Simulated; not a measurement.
# GeCu2S4H, r2SCAN: a self-consistent calculation at fixed positions

Program: an electronic-structure code (development build), plane waves with its own PAW datasets. The cell is a known structure type with other elements put in, then strained and with its atoms displaced. It was generated, and needn't be a real material.

## Input

Lengths are in Å, energies in eV and positions fractional. Keys for the starting density, mixing and convergence are left out.

```yaml
crystal:
  lattice:
    - [-0.042792, 5.34405, -0.011233]
    - [5.320709, -0.042792, 0.013166]
    - [2.6263, 2.661429, -5.1053]
  atoms:
    - { symbol: Ge, position: [0.538325, 0.473039, 0.987696] }
    - { symbol: Cu, position: [0.246204, 0.743007, 0.481918] }
    - { symbol: Cu, position: [0.737183, 0.253803, 0.49038] }
    - { symbol: S, position: [0.405679, 0.416767, 0.700634] }
    - { symbol: S, position: [0.632525, 0.106384, 0.247033] }
    - { symbol: S, position: [0.852655, 0.817874, 0.782565] }
    - { symbol: S, position: [0.125192, 0.601201, 0.267332] }
    - { symbol: H, position: [0.991717, 0.990904, 0.00248] }
kpoints:
  mp_grid: { grid: [4, 4, 4], shift: [0.0, 0.0, 0.0] }
magnetization:
  spin_polarized: false
scf:
  occupations: { method: fermi_dirac, width: 0.0124 }
  lower_state_search: "off"
hamiltonian:
  pseudopotentials: { kind: paw }
  xc: r2scan
basis:
  ecutwfc: 500
```

## Result

- Free energy: -21204.3898 eV per cell, -2650.5487 eV per atom (its zero depends on the PAW datasets)
- Energy extrapolated to zero smearing: -21204.3885 eV per cell
- Valence electrons: 77
- k-points at the start of the run: 36
- Spin: not polarised

Electrons near each atom are the smooth valence density's integral over a sphere (radii in Å: Ge 1.40, Cu 1.40, S 1.32, H 0.66). The spheres may overlap, only waves up to 11 Å⁻¹ are summed, and the values aren't ionic charges.

| Atom | Electrons |
|---|---|
| Ge 1 | 13.43 |
| Cu 2 | 19.04 |
| Cu 3 | 18.80 |
| S 4 | 5.45 |
| S 5 | 5.42 |
| S 6 | 5.56 |
| S 7 | 5.41 |
| H 8 | 0.38 |

Long-wave Fourier components of the smooth valence density, as its integral over the cell times exp(-iG·r), in electrons:

| h k l | d, Å | Re | Im |
|---|---|---|---|
| 0 0 1 | 5.106 | -22.2 | -2.32 |
| 1 0 1 | 4.743 | -10.3 | 2.72 |
| 0 1 0 | 4.728 | -13.9 | -0.22 |
| 1 0 0 | 4.726 | -12.3 | 3.90 |
| 0 1 1 | 4.709 | -8.38 | -3.17 |
| 1 -1 0 | 3.801 | -21.2 | -5.05 |
| 1 1 1 | 3.740 | -19.8 | -4.69 |
| 1 -1 1 | 3.058 | 39.9 | 10.9 |
| 1 -1 -1 | 3.039 | 36.9 | -16.4 |
| 1 1 0 | 3.018 | 38.4 | 11.0 |
| 1 1 2 | 3.017 | 39.2 | -2.79 |
| 1 0 2 | 2.876 | -8.86 | 2.35 |
| 0 1 -1 | 2.874 | -6.28 | 0.81 |
| 1 0 -1 | 2.866 | -5.50 | 4.48 |

This state isn't known to be the ground state.
